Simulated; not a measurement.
# Bi4I4S4, BLYP: a self-consistent calculation at fixed positions

Program: an electronic-structure code (development build), plane waves with its own PAW datasets. The cell is strained, with displaced atoms. It was generated, and needn't be a real material.

## Input

Lengths are in Å, energies in eV and positions fractional. Keys for the starting density, mixing and convergence are left out.

```yaml
crystal:
  lattice:
    - [8.521897, 0.107649, -0.285372]
    - [0.129153, 10.038202, -0.157321]
    - [-0.13965, -0.064168, 4.317425]
  atoms:
    - { symbol: Bi, position: [0.136269, 0.133388, 0.354856] }
    - { symbol: Bi, position: [0.887895, 0.851606, 0.765233] }
    - { symbol: Bi, position: [0.644345, 0.361324, 0.239567] }
    - { symbol: Bi, position: [0.374863, 0.6398, 0.733314] }
    - { symbol: I, position: [0.45735, 0.786582, 0.246065] }
    - { symbol: I, position: [0.526792, 0.173468, 0.840864] }
    - { symbol: I, position: [0.964421, 0.675977, 0.24917] }
    - { symbol: I, position: [0.031048, 0.322236, 0.716293] }
    - { symbol: S, position: [0.825909, 0.053022, 0.22612] }
    - { symbol: S, position: [0.171973, 0.960658, 0.747407] }
    - { symbol: S, position: [0.324011, 0.428708, 0.274077] }
    - { symbol: S, position: [0.636879, 0.517781, 0.757369] }
kpoints:
  mp_grid: { grid: [2, 2, 4], shift: [0.0, 0.0, 0.0] }
magnetization:
  spin_polarized: false
scf:
  occupations: { method: fermi_dirac }
  lower_state_search: "off"
hamiltonian:
  pseudopotentials: { kind: paw }
  xc: blyp
basis:
  ecutwfc: 420
```

## Result

- Free energy: -83449.7668 eV per cell, -6954.1472 eV per atom (its zero depends on the PAW datasets)
- Energy extrapolated to zero smearing: -83449.7644 eV per cell
- Valence electrons: 152
- k-points at the start of the run: 12
- Spin: not polarised

Electrons near each atom are the smooth valence density's integral over a sphere (radii in Å: Bi 1.40, I 1.40, S 1.32). The spheres may overlap, only waves up to 11 Å⁻¹ are summed, and the values aren't ionic charges.

| Atom | Electrons |
|---|---|
| Bi 1 | 12.83 |
| Bi 2 | 12.71 |
| Bi 3 | 12.75 |
| Bi 4 | 12.83 |
| I 5 | 15.25 |
| I 6 | 15.19 |
| I 7 | 15.18 |
| I 8 | 15.21 |
| S 9 | 5.18 |
| S 10 | 5.33 |
| S 11 | 5.18 |
| S 12 | 5.39 |

Long-wave Fourier components of the smooth valence density, as its integral over the cell times exp(-iG·r), in electrons:

| h k l | d, Å | Re | Im |
|---|---|---|---|
| 0 1 0 | 10.033 | -3.28 | -0.17 |
| 1 0 0 | 8.506 | 0.43 | -2.22 |
| 1 1 0 | 6.566 | 10.4 | -1.85 |
| 1 -1 0 | 6.413 | 7.31 | -1.86 |
| 0 2 0 | 5.016 | -30.7 | -3.93 |
| 1 2 0 | 4.367 | -12.8 | 6.39 |
| 0 0 1 | 4.309 | -1.08 | -0.17 |
| 1 -2 0 | 4.276 | 16.5 | -4.55 |
| 2 0 0 | 4.253 | 36.5 | 2.55 |
| 0 1 -1 | 4.002 | -8.15 | -1.88 |
| 2 1 0 | 3.950 | -47.4 | 3.98 |
| 1 0 -1 | 3.949 | -14.9 | 6.94 |
| 0 1 1 | 3.918 | 11.8 | 3.42 |
| 2 -1 0 | 3.882 | 42.8 | -5.62 |

This state isn't known to be the ground state.
